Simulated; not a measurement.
# CoNbSn, r2SCANh: a self-consistent calculation at fixed positions

Program: an electronic-structure code (development build), plane waves with its own PAW datasets. The cell is strained, with displaced atoms. It was generated, and needn't be a real material.

## Input

Lengths are in Å, energies in eV and positions fractional. Keys for the starting density, mixing and convergence are left out.

```yaml
crystal:
  lattice:
    - [-0.027106, 3.002642, 2.958781]
    - [3.094901, -0.102858, 3.034533]
    - [3.007568, 2.991061, -0.015525]
  atoms:
    - { symbol: Co, position: [0.510067, 0.513827, 0.50755], spin: 3.0 }
    - { symbol: Nb, position: [0.284683, 0.237994, 0.227536], spin: 1.0 }
    - { symbol: Sn, position: [0.991194, 0.016562, 6.3e-05] }
kpoints:
  mp_grid: { grid: [3, 3, 3], shift: [0, 0, 0] }
magnetization:
  spin_polarized: true
scf:
  occupations: { method: fermi_dirac }
hamiltonian:
  pseudopotentials: { kind: paw }
  xc: r2scanh
basis:
  ecutwfc: 500
```

## Result

The hybrid ran on the mesh above. Its free energy and density were then corrected to a 5×5×5 mesh, by adding the change that an r2SCAN run showed between the two meshes.

- Free energy: -15730.1131 eV per cell, -5243.3710 eV per atom (its zero depends on the PAW datasets)
- Valence electrons: 44
- k-points at the start of the run: 14
- Spin: collinear
- Total spin moment of the cell: about 1.4 μB

Electrons near each atom are the smooth valence density's integral over a sphere (radii in Å: Co 1.39, Nb 1.40, Sn 1.40). The spheres may overlap, only waves up to 11 Å⁻¹ are summed, and the values aren't ionic charges. The spin moments are the program's own, from other spheres that don't overlap.

| Atom | Electrons | Spin moment, μB |
|---|---|---|
| Co 1 | 16.56 | 1.90 |
| Nb 2 | 11.66 | -0.36 |
| Sn 3 | 12.73 | 0.03 |

Long-wave Fourier components of the smooth valence density, as the integral over the cell of the density times exp(-iG·r), in electrons:

| h k l | d, Å | Re | Im |
|---|---|---|---|
| 0 1 0 | 3.611 | -3.56 | -7.86 |
| 1 0 0 | 3.492 | -5.97 | -6.29 |
| 0 0 1 | 3.477 | -3.12 | -7.08 |
| 1 1 1 | 3.453 | -4.02 | 9.95 |
| 0 1 1 | 3.063 | 14.1 | -4.12 |
| 1 0 1 | 3.046 | 14.0 | -0.41 |
| 1 1 0 | 3.003 | 13.9 | -1.30 |
| 1 -1 0 | 2.201 | 20.3 | -0.08 |
| 0 1 -1 | 2.171 | 20.3 | -1.28 |
| 1 2 1 | 2.165 | 19.9 | -3.44 |
| 1 0 -1 | 2.124 | 19.6 | -1.28 |
| 1 1 2 | 2.121 | 19.5 | -2.16 |
| 2 1 1 | 2.107 | 19.2 | -3.43 |
| 0 2 1 | 1.877 | -5.13 | 4.07 |

This state isn't known to be the ground state. The atoms' spin moments are those before the correction to the finer mesh.
